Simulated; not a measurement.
# As, r2SCAN: a self-consistent calculation at fixed positions

Program: an electronic-structure code (development build), plane waves with its own PAW datasets. The system is an isolated atom, molecule or cluster in a periodic box.

## Input

Lengths are in Å, energies in eV and positions fractional. Keys for the starting density, mixing and convergence are left out.

```yaml
crystal:
  lattice:
    - [9.349858, 0.0, 0.0]
    - [0.0, 10.564899, 0.0]
    - [0.0, 0.0, 8.410444]
  atoms:
    - { symbol: As, position: [0.728869, 0.699563, 0.718658] }
kpoints:
  mp_grid: { grid: [1, 1, 1], shift: [0.0, 0.0, 0.0] }
magnetization:
  spin_polarized: false
scf:
  occupations: { method: fermi_dirac }
  lower_state_search: "off"
hamiltonian:
  pseudopotentials: { kind: paw }
  xc: r2scan
basis:
  ecutwfc: 500
```

## Result

- Free energy: -4859.8364 eV per cell, -4859.8364 eV per atom (its zero depends on the PAW datasets)
- Energy extrapolated to zero smearing: -4859.6285 eV per cell
- Valence electrons: 15
- k-points at the start of the run: 1
- Spin: not polarised

Electrons near each atom are the smooth valence density's integral over a sphere (radii in Å: As 1.40). The spheres may overlap, only waves up to 11 Å⁻¹ are summed, and the values aren't ionic charges.

| Atom | Electrons |
|---|---|
| As 1 | 13.44 |

Long-wave Fourier components of the smooth valence density, as its integral over the cell times exp(-iG·r), in electrons:

| h k l | d, Å | Re | Im |
|---|---|---|---|
| 0 1 0 | 10.565 | -4.48 | 13.7 |
| 1 0 0 | 9.350 | -1.88 | 14.1 |
| 0 0 1 | 8.410 | -2.75 | 13.8 |
| 1 1 0 | 7.002 | -12.3 | -5.94 |
| 1 -1 0 | 7.002 | 13.4 | -2.50 |
| 0 1 1 | 6.580 | -11.8 | -6.64 |
| 0 1 -1 | 6.580 | 13.4 | 1.62 |
| 1 0 1 | 6.253 | -12.6 | -4.33 |
| 1 0 -1 | 6.253 | 13.3 | -0.86 |
| 1 1 1 | 5.381 | 7.76 | -10.3 |
| 1 1 -1 | 5.381 | -3.22 | 12.5 |
| 1 -1 1 | 5.381 | -0.17 | 12.9 |
| 1 -1 -1 | 5.381 | -4.79 | -12.0 |
| 0 2 0 | 5.282 | -10.3 | -7.59 |

This state isn't known to be the ground state.
